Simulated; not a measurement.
# NiMn3N, r2SCAN: a self-consistent calculation at fixed positions

Program: an electronic-structure code (development build), plane waves with its own PAW datasets. The cell is strained, with displaced atoms. It was generated, and needn't be a real material.

## Input

Lengths are in Å, energies in eV and positions fractional. Keys for the starting density, mixing and convergence are left out.

```yaml
crystal:
  lattice:
    - [3.90012, 0.154789, 0.067808]
    - [0.154789, 3.869287, 0.154894]
    - [0.067808, 0.154894, 3.952817]
  atoms:
    - { symbol: Ni, position: [0.994393, 0.998064, 0.016677] }
    - { symbol: Mn, position: [0.030003, 0.503819, 0.489311] }
    - { symbol: Mn, position: [0.481285, 0.023817, 0.53603] }
    - { symbol: Mn, position: [0.467045, 0.522342, 0.024589] }
    - { symbol: "N", position: [0.519222, 0.488357, 0.484576] }
kpoints:
  mp_grid: { grid: [5, 5, 5], shift: [0.0, 0.5, 0.0] }
magnetization:
  spin_polarized: false
scf:
  occupations: { method: fermi_dirac }
  lower_state_search: "off"
hamiltonian:
  pseudopotentials: { kind: paw }
  xc: r2scan
basis:
  ecutwfc: 500
```

## Result

- Free energy: -17939.5274 eV per cell, -3587.9055 eV per atom (its zero depends on the PAW datasets)
- Energy extrapolated to zero smearing: -17939.3954 eV per cell
- Valence electrons: 68
- k-points at the start of the run: 63
- Spin: not polarised

Electrons near each atom are the smooth valence density's integral over a sphere (radii in Å: Ni 1.38, Mn 1.40, N 1.02). The spheres may overlap, only waves up to 11 Å⁻¹ are summed, and the values aren't ionic charges.

| Atom | Electrons |
|---|---|
| Ni 1 | 17.50 |
| Mn 2 | 14.95 |
| Mn 3 | 14.99 |
| Mn 4 | 14.92 |
| N 5 | 5.21 |

Long-wave Fourier components of the smooth valence density, as the integral over the cell of the density times exp(-iG·r), in electrons:

| h k l | d, Å | Re | Im |
|---|---|---|---|
| 0 0 1 | 3.942 | -0.52 | -1.95 |
| 1 0 0 | 3.889 | -0.46 | -5.13 |
| 0 1 0 | 3.852 | -0.59 | 0.06 |
| 0 1 1 | 2.868 | 7.43 | 6.51 |
| 1 1 0 | 2.850 | 6.56 | 3.65 |
| 1 0 1 | 2.811 | 6.33 | -1.36 |
| 1 0 -1 | 2.728 | 6.44 | 3.45 |
| 0 1 -1 | 2.655 | 6.06 | -0.32 |
| 1 -1 0 | 2.636 | 5.98 | 1.99 |
| 1 1 1 | 2.401 | 35.3 | -5.18 |
| 1 1 -1 | 2.227 | 32.9 | 3.20 |
| 1 -1 -1 | 2.225 | 31.4 | 8.17 |
| 1 -1 1 | 2.159 | 32.6 | 0.40 |
| 0 0 2 | 1.971 | 33.0 | -6.25 |

This state isn't known to be the ground state. Spin polarisation was switched off, and a magnetic state may lie much lower.
